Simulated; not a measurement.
# InAg2Sc, r2SCAN with spin-orbit coupling: a self-consistent calculation at fixed positions

Program: an electronic-structure code (development build), plane waves with its own PAW datasets. The cell is a known structure type with other elements put in, at an estimated volume. It was generated, and needn't be a real material.

## Input

Lengths are in Å, energies in eV and positions fractional. Keys for the starting density, mixing and convergence are left out.

```yaml
crystal:
  lattice:
    - [0.0, 3.394268, 3.394268]
    - [3.394268, 0.0, 3.394268]
    - [3.394268, 3.394268, 0.0]
  atoms:
    - { symbol: In, position: [0.0, 0.0, 0.0] }
    - { symbol: Ag, position: [0.25, 0.25, 0.25] }
    - { symbol: Ag, position: [0.75, 0.75, 0.75] }
    - { symbol: Sc, position: [0.5, 0.5, 0.5] }
kpoints:
  mp_grid: { grid: [5, 5, 5], shift: [0.0, 0.0, 0.0] }
magnetization:
  noncollinear: true
  spin_orbit: true
scf:
  occupations: { method: fermi_dirac, width: 0.1288 }
hamiltonian:
  pseudopotentials: { kind: paw_fr }
  xc: r2scan
basis:
  ecutwfc: 500
```

## Result

- Free energy: -22936.0367 eV per cell, -5734.0092 eV per atom (its zero depends on the PAW datasets)
- Energy extrapolated to zero smearing: -22935.9960 eV per cell
- Valence electrons: 62
- k-points at the start of the run: 10
- Spin: spinor wavefunctions, with every site's spin moment under 0.01 μB

Electrons near each atom are the smooth valence density's integral over a sphere (radii in Å: In 1.40, Ag 1.40, Sc 1.40). The spheres may overlap, only waves up to 11 Å⁻¹ are summed, and the values aren't ionic charges.

| Atom | Electrons |
|---|---|
| In 1 | 11.51 |
| Ag 2 | 18.16 |
| Ag 3 | 18.16 |
| Sc 4 | 9.41 |

Long-wave Fourier components of the smooth valence density, as its integral over the cell times exp(-iG·r), in electrons:

| h k l | d, Å | Re | Im |
|---|---|---|---|
| 0 1 0 | 3.919 | 1.63 | 0.00 |
| 1 0 0 | 3.919 | 1.63 | 0.00 |
| 0 0 1 | 3.919 | 1.63 | 0.00 |
| 1 1 1 | 3.919 | 1.63 | 0.00 |
| 1 1 0 | 3.394 | -12.2 | 0.00 |
| 0 1 1 | 3.394 | -12.2 | 0.00 |
| 1 0 1 | 3.394 | -12.2 | 0.00 |
| 1 -1 0 | 2.400 | 31.8 | 0.00 |
| 0 1 -1 | 2.400 | 31.8 | 0.00 |
| 1 0 -1 | 2.400 | 31.8 | 0.00 |
| 1 2 1 | 2.400 | 31.8 | 0.00 |
| 2 1 1 | 2.400 | 31.8 | 0.00 |
| 1 1 2 | 2.400 | 31.8 | 0.00 |
| 0 2 1 | 2.047 | 0.67 | 0.00 |

This state isn't known to be the ground state.
